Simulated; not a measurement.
# Rh3Ho, PBE: a self-consistent calculation at fixed positions

Program: an electronic-structure code (development build), plane waves with its own PAW datasets. The cell is a known structure type with other elements put in, then strained and with its atoms displaced. It was generated, and needn't be a real material.

## Input

Lengths are in Å, energies in eV and positions fractional. Keys for the starting density, mixing and convergence are left out.

```yaml
crystal:
  lattice:
    - [3.896511, 0.000453, 0.013452]
    - [0.000453, 3.885216, -0.002135]
    - [0.013452, -0.002135, 3.885415]
  atoms:
    - { symbol: Rh, position: [0.987779, 0.474325, 0.516341] }
    - { symbol: Rh, position: [0.498204, 0.982033, 0.477171] }
    - { symbol: Rh, position: [0.480112, 0.499487, 0.021402] }
    - { symbol: Ho, position: [0.964593, 0.999115, 0.980721] }
kpoints:
  mp_grid: { grid: [5, 5, 5], shift: [0.5, 0.0, 0.0] }
magnetization:
  spin_polarized: false
scf:
  occupations: { method: fermi_dirac }
  lower_state_search: "off"
hamiltonian:
  pseudopotentials: { kind: paw }
  xc: pbe
basis:
  ecutwfc: 420
```

## Result

- Free energy: -30526.4720 eV per cell, -7631.6180 eV per atom (its zero depends on the PAW datasets)
- Energy extrapolated to zero smearing: -30526.1438 eV per cell
- Valence electrons: 72
- k-points at the start of the run: 63
- Spin: not polarised

Electrons near each atom are the smooth valence density's integral over a sphere (radii in Å: Rh 1.40, Ho 1.40). The spheres may overlap, only waves up to 11 Å⁻¹ are summed, and the values aren't ionic charges.

| Atom | Electrons |
|---|---|
| Rh 1 | 16.49 |
| Rh 2 | 16.50 |
| Rh 3 | 16.49 |
| Ho 4 | 19.56 |

Long-wave Fourier components of the smooth valence density, as its integral over the cell times exp(-iG·r), in electrons:

| h k l | d, Å | Re | Im |
|---|---|---|---|
| 1 0 0 | 3.896 | 2.76 | 2.76 |
| 0 0 1 | 3.885 | 3.04 | -0.31 |
| 0 1 0 | 3.885 | 3.16 | -0.57 |
| 1 0 1 | 2.761 | 1.96 | 6.20 |
| 1 1 0 | 2.752 | 2.77 | 0.58 |
| 1 -1 0 | 2.751 | 2.54 | 5.80 |
| 0 1 -1 | 2.749 | 2.50 | 0.07 |
| 0 1 1 | 2.746 | 3.11 | 0.97 |
| 1 0 -1 | 2.742 | 3.16 | -4.32 |
| 1 -1 1 | 2.251 | 33.5 | 2.27 |
| 1 1 1 | 2.250 | 33.2 | 6.72 |
| 1 1 -1 | 2.241 | 33.3 | 5.62 |
| 1 -1 -1 | 2.239 | 33.5 | 1.23 |
| 2 0 0 | 1.948 | 27.0 | 6.56 |

This state isn't known to be the ground state.
